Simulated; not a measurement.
# MnBa2TeO6, PBE +U: a self-consistent calculation at fixed positions

Program: an electronic-structure code (development build), plane waves with its own PAW datasets. The cell matches entry 2002143 of the Crystallography Open Database, at 0.981 times its volume per atom.

## Input

Lengths are in Å, energies in eV and positions fractional. Keys for the starting density, mixing and convergence are left out.

```yaml
crystal:
  lattice:
    - [2.88999059, 1.66853361, 4.7177842]
    - [-2.88999059, 1.66853361, 4.7177842]
    - [0.0, -3.33707716, 4.7177842]
  atoms:
    - { symbol: Mn, position: [0.0, 0.0, 0.0], spin: 4.5 }
    - { symbol: Ba, position: [0.25004, 0.25004, 0.25004] }
    - { symbol: Ba, position: [0.74996, 0.74996, 0.74996] }
    - { symbol: Te, position: [0.5, 0.5, 0.5] }
    - { symbol: O, position: [0.7347, 0.7347, 0.2654] }
    - { symbol: O, position: [0.2654, 0.7347, 0.7347] }
    - { symbol: O, position: [0.7347, 0.2654, 0.7347] }
    - { symbol: O, position: [0.7346, 0.2653, 0.2653] }
    - { symbol: O, position: [0.2653, 0.2653, 0.7346] }
    - { symbol: O, position: [0.2653, 0.7346, 0.2653] }
kpoints:
  mp_grid: { grid: [4, 4, 4], shift: [0.0, 0.0, 0.0] }
magnetization:
  spin_polarized: true
scf:
  occupations: { method: fermi_dirac }
  lower_state_search: "off"
hamiltonian:
  pseudopotentials: { kind: paw }
  xc: pbe
  hubbard:
    projectors: all-electron-ortho-atomic
    sites: [{ species: Mn, l: d, u_eff: 3.21 }]
basis:
  ecutwfc: 420
```

## Result

- Free energy: -26186.6222 eV per cell, -2618.6622 eV per atom (its zero depends on the PAW datasets)
- Energy extrapolated to zero smearing: -26186.6222 eV per cell
- Valence electrons: 87
- k-points at the start of the run: 13
- Spin: collinear
- Total spin moment of the cell: about 5.0 μB

Electrons near each atom are the smooth valence density's integral over a sphere (radii in Å: Mn 1.40, Ba 1.40, Te 1.40, O 0.95). The spheres may overlap, only waves up to 11 Å⁻¹ are summed, and the values aren't ionic charges. The spin moments are the program's own, from other spheres that don't overlap.

| Atom | Electrons | Spin moment, μB |
|---|---|---|
| Mn 1 | 14.13 | 4.20 |
| Ba 2 | 7.40 | 0.00 |
| Ba 3 | 7.40 | 0.00 |
| Te 4 | 15.48 | 0.02 |
| O 5 | 5.76 | 0.03 |
| O 6 | 5.76 | 0.03 |
| O 7 | 5.76 | 0.03 |
| O 8 | 5.76 | 0.03 |
| O 9 | 5.76 | 0.03 |
| O 10 | 5.76 | 0.03 |

Eigenvalues of the Hubbard occupation matrices (spin up; spin down):

- Mn 1 3d: 0.98 0.98 1.00 1.00 1.00; 0.04 0.04 0.04 0.09 0.09

Long-wave Fourier components of the smooth valence density, as its integral over the cell times exp(-iG·r), in electrons:

| h k l | d, Å | Re | Im |
|---|---|---|---|
| 0 1 0 | 4.719 | -2.83 | 0.00 |
| 0 0 1 | 4.719 | -2.83 | 0.00 |
| 1 0 0 | 4.719 | -2.83 | 0.00 |
| 1 1 1 | 4.718 | -2.79 | 0.00 |
| 0 1 1 | 4.087 | 23.1 | 0.00 |
| 1 1 0 | 4.087 | 23.1 | 0.00 |
| 1 0 1 | 4.087 | 23.1 | 0.00 |
| 0 1 -1 | 2.890 | 16.8 | 0.00 |
| 1 0 -1 | 2.890 | 16.8 | 0.00 |
| 1 -1 0 | 2.890 | 16.8 | 0.00 |
| 1 2 1 | 2.889 | 16.8 | 0.00 |
| 1 1 2 | 2.889 | 16.8 | 0.00 |
| 2 1 1 | 2.889 | 16.8 | 0.00 |
| 1 1 -1 | 2.465 | 2.15 | 0.00 |

This state isn't known to be the ground state.
